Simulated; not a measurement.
# CsFe2Sb2, PBE: a self-consistent calculation at fixed positions

Program: an electronic-structure code (development build), plane waves with its own PAW datasets. The cell is strained, with displaced atoms. It was generated, and needn't be a real material.

## Input

Lengths are in Å, energies in eV and positions fractional. Keys for the starting density, mixing and convergence are left out.

```yaml
crystal:
  lattice:
    - [-0.004063, 4.134329, 0.002159]
    - [4.148237, -0.004063, -0.004911]
    - [2.081031, 2.061201, -7.555357]
  atoms:
    - { symbol: Cs, position: [0.991955, 0.000464, 0.994316] }
    - { symbol: Fe, position: [0.691562, 0.138432, 0.494332] }
    - { symbol: Fe, position: [0.308085, 0.844674, 0.448887] }
    - { symbol: Sb, position: [0.396648, 0.396788, 0.271682] }
    - { symbol: Sb, position: [0.679184, 0.643079, 0.722421] }
kpoints:
  mp_grid: { grid: [5, 5, 3], shift: [0.0, 0.0, 0.5] }
magnetization:
  spin_polarized: false
scf:
  occupations: { method: fermi_dirac }
  lower_state_search: "off"
hamiltonian:
  pseudopotentials: { kind: paw }
  xc: pbe
basis:
  ecutwfc: 420
```

## Result

- Free energy: -27598.2957 eV per cell, -5519.6591 eV per atom (its zero depends on the PAW datasets)
- Energy extrapolated to zero smearing: -27598.1709 eV per cell
- Valence electrons: 71
- k-points at the start of the run: 38
- Spin: not polarised

Electrons near each atom are the smooth valence density's integral over a sphere (radii in Å: Cs 1.40, Fe 1.40, Sb 1.40). The spheres may overlap, only waves up to 11 Å⁻¹ are summed, and the values aren't ionic charges.

| Atom | Electrons |
|---|---|
| Cs 1 | 6.74 |
| Fe 2 | 15.83 |
| Fe 3 | 15.81 |
| Sb 4 | 13.34 |
| Sb 5 | 13.15 |

Long-wave Fourier components of the smooth valence density, as its integral over the cell times exp(-iG·r), in electrons:

| h k l | d, Å | Re | Im |
|---|---|---|---|
| 0 0 1 | 7.554 | -26.2 | -5.12 |
| 0 1 1 | 4.003 | -20.2 | -1.42 |
| 0 1 0 | 3.998 | 5.13 | 2.74 |
| 1 0 0 | 3.989 | -18.1 | 3.45 |
| 1 0 1 | 3.987 | -3.82 | 4.61 |
| 0 0 2 | 3.777 | 7.27 | 8.13 |
| 0 1 2 | 3.206 | 27.7 | 2.13 |
| 0 1 -1 | 3.198 | 1.23 | -0.16 |
| 1 0 -1 | 3.197 | 30.3 | -6.09 |
| 1 0 2 | 3.194 | 16.8 | -3.40 |
| 1 -1 0 | 2.931 | -1.55 | -0.70 |
| 1 1 1 | 2.925 | 5.19 | -9.01 |
| 1 -1 -1 | 2.735 | 18.9 | -4.26 |
| 1 -1 1 | 2.730 | 21.2 | 2.75 |

This state isn't known to be the ground state.
